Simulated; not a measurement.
# Pt5Mg6Nd, a composed functional: a self-consistent calculation at fixed positions

Program: an electronic-structure code (development build), plane waves with its own PAW datasets. The system is an isolated atom, molecule or cluster in a periodic box.

## Input

Lengths are in Å, energies in eV and positions fractional. Keys for the starting density, mixing and convergence are left out.

```yaml
crystal:
  lattice:
    - [13.829532, 0.0, 0.0]
    - [0.0, 13.829532, 0.0]
    - [0.0, 0.0, 13.829532]
  atoms:
    - { symbol: Pt, position: [0.391870404, 0.385195722, 0.35620764] }
    - { symbol: Mg, position: [0.328683389, 0.577933492, 0.35620764] }
    - { symbol: Mg, position: [0.590327342, 0.343548412, 0.35620764] }
    - { symbol: Pt, position: [0.391870404, 0.385195722, 0.64379236] }
    - { symbol: Mg, position: [0.328683389, 0.577933492, 0.64379236] }
    - { symbol: Mg, position: [0.590327342, 0.343548412, 0.64379236] }
    - { symbol: Nd, position: [0.5, 0.5, 0.5], spin: 3 }
    - { symbol: Pt, position: [0.653462028, 0.536286182, 0.35620764] }
    - { symbol: Pt, position: [0.653462028, 0.536286182, 0.64379236] }
    - { symbol: Mg, position: [0.51816594, 0.687331324, 0.35620764] }
    - { symbol: Mg, position: [0.51816594, 0.687331324, 0.64379236] }
    - { symbol: Pt, position: [0.391844239, 0.687331324, 0.5] }
kpoints:
  mp_grid: { grid: [1, 1, 1], shift: [0.0, 0.0, 0.0] }
magnetization:
  spin_polarized: true
scf:
  occupations: { method: fermi_dirac, width: 0.0334 }
hamiltonian:
  pseudopotentials: { kind: paw }
  xc: { exchange: { rpbe: 0.65, pbe: 0.35 }, correlation: pbe }
basis:
  ecutwfc: 420
```

## Result

- Free energy: -81543.8536 eV per cell, -6795.3211 eV per atom (its zero depends on the PAW datasets)
- Energy extrapolated to zero smearing: -81543.8362 eV per cell
- Valence electrons: 164
- k-points at the start of the run: 1 (the crystal's symmetry wasn't imposed)
- Spin: collinear
- Total spin moment of the cell: about 2.0 μB

Electrons near each atom are the smooth valence density's integral over a sphere (radii in Å: Pt 1.40, Mg 1.40, Nd 1.40). The spheres may overlap, only waves up to 11 Å⁻¹ are summed, and the values aren't ionic charges. The spin moments are the program's own, from other spheres that don't overlap.

| Atom | Electrons | Spin moment, μB |
|---|---|---|
| Pt 1 | 16.77 | -0.12 |
| Mg 2 | 8.82 | -0.01 |
| Mg 3 | 8.73 | 0.00 |
| Pt 4 | 16.77 | -0.14 |
| Mg 5 | 8.82 | -0.02 |
| Mg 6 | 8.73 | 0.00 |
| Nd 7 | 11.59 | 2.98 |
| Pt 8 | 16.77 | -0.12 |
| Pt 9 | 16.77 | -0.14 |
| Mg 10 | 8.82 | -0.02 |
| Mg 11 | 8.82 | -0.02 |
| Pt 12 | 16.94 | -0.01 |

Long-wave Fourier components of the smooth valence density, as its integral over the cell times exp(-iG·r), in electrons:

| h k l | d, Å | Re | Im |
|---|---|---|---|
| 0 0 1 | 13.829 | -111 | 0.00 |
| 0 1 0 | 13.829 | -116 | 11.7 |
| 1 0 0 | 13.829 | -119 | -8.74 |
| 0 1 1 | 9.779 | 77.5 | -13.3 |
| 0 1 -1 | 9.779 | 77.6 | -13.3 |
| 1 0 1 | 9.779 | 82.0 | 9.44 |
| 1 0 -1 | 9.779 | 82.0 | 9.44 |
| 1 1 0 | 9.779 | 84.7 | -6.52 |
| 1 -1 0 | 9.779 | 78.1 | 8.22 |
| 1 1 1 | 7.984 | -61.4 | 6.98 |
| 1 1 -1 | 7.984 | -61.4 | 6.98 |
| 1 -1 1 | 7.984 | -49.7 | -11.3 |
| 1 -1 -1 | 7.984 | -49.7 | -11.3 |
| 0 0 2 | 6.915 | 0.75 | 0.00 |

This state isn't known to be the ground state.
